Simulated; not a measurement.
# RbFBr5, PBE: a self-consistent calculation at fixed positions

Program: an electronic-structure code (development build), plane waves with its own PAW datasets. The system is an isolated atom, molecule or cluster in a periodic box.

## Input

Lengths are in Å, energies in eV and positions fractional. Keys for the starting density, mixing and convergence are left out.

```yaml
crystal:
  lattice:
    - [14.012767, 0.0, 0.0]
    - [0.0, 14.012767, 0.0]
    - [0.0, 0.0, 14.012767]
  atoms:
    - { symbol: Rb, position: [0.5, 0.5, 0.5], spin: 0.1429 }
    - { symbol: F, position: [0.685934177, 0.5, 0.5], spin: 0.1429 }
    - { symbol: Br, position: [0.5, 0.743231395, 0.5], spin: 0.1429 }
    - { symbol: Br, position: [0.256768605, 0.5, 0.5], spin: 0.1429 }
    - { symbol: Br, position: [0.5, 0.256768605, 0.5], spin: 0.1429 }
    - { symbol: Br, position: [0.5, 0.5, 0.743231395], spin: 0.1429 }
    - { symbol: Br, position: [0.5, 0.5, 0.256768605], spin: 0.1429 }
kpoints:
  mp_grid: { grid: [1, 1, 1], shift: [0.0, 0.0, 0.0] }
magnetization:
  spin_polarized: true
scf:
  occupations: { method: fermi_dirac }
hamiltonian:
  pseudopotentials: { kind: paw }
  xc: pbe
basis:
  ecutwfc: 420
```

## Result

- Free energy: -17987.1679 eV per cell, -2569.5954 eV per atom (its zero depends on the PAW datasets)
- Energy extrapolated to zero smearing: -17986.7256 eV per cell
- Valence electrons: 51
- k-points at the start of the run: 1
- Spin: collinear
- Total spin moment of the cell: about 5.0 μB

Electrons near each atom are the smooth valence density's integral over a sphere (radii in Å: Rb 1.40, F 0.96, Br 1.40). The spheres may overlap, only waves up to 11 Å⁻¹ are summed, and the values aren't ionic charges. The spin moments are the program's own, from other spheres that don't overlap.

| Atom | Electrons | Spin moment, μB |
|---|---|---|
| Rb 1 | 7.46 | 0.01 |
| F 2 | 6.45 | 0.53 |
| Br 3 | 5.75 | 0.78 |
| Br 4 | 5.76 | 0.76 |
| Br 5 | 5.75 | 0.78 |
| Br 6 | 5.75 | 0.78 |
| Br 7 | 5.75 | 0.78 |

Long-wave Fourier components of the smooth valence density, as its integral over the cell times exp(-iG·r), in electrons:

| h k l | d, Å | Re | Im |
|---|---|---|---|
| 0 0 1 | 14.013 | -36.2 | 0.00 |
| 0 1 0 | 14.013 | -36.2 | 0.00 |
| 1 0 0 | 14.013 | -38.2 | -0.15 |
| 0 1 1 | 9.909 | 22.6 | 0.00 |
| 0 1 -1 | 9.909 | 22.6 | 0.00 |
| 1 0 1 | 9.909 | 24.4 | -0.05 |
| 1 0 -1 | 9.909 | 24.4 | -0.05 |
| 1 1 0 | 9.909 | 24.4 | -0.05 |
| 1 -1 0 | 9.909 | 24.4 | -0.05 |
| 1 1 1 | 8.090 | -11.7 | 0.24 |
| 1 1 -1 | 8.090 | -11.7 | 0.24 |
| 1 -1 1 | 8.090 | -11.7 | 0.24 |
| 1 -1 -1 | 8.090 | -11.7 | 0.24 |
| 0 0 2 | 7.006 | 20.3 | 0.00 |

This state isn't known to be the ground state.
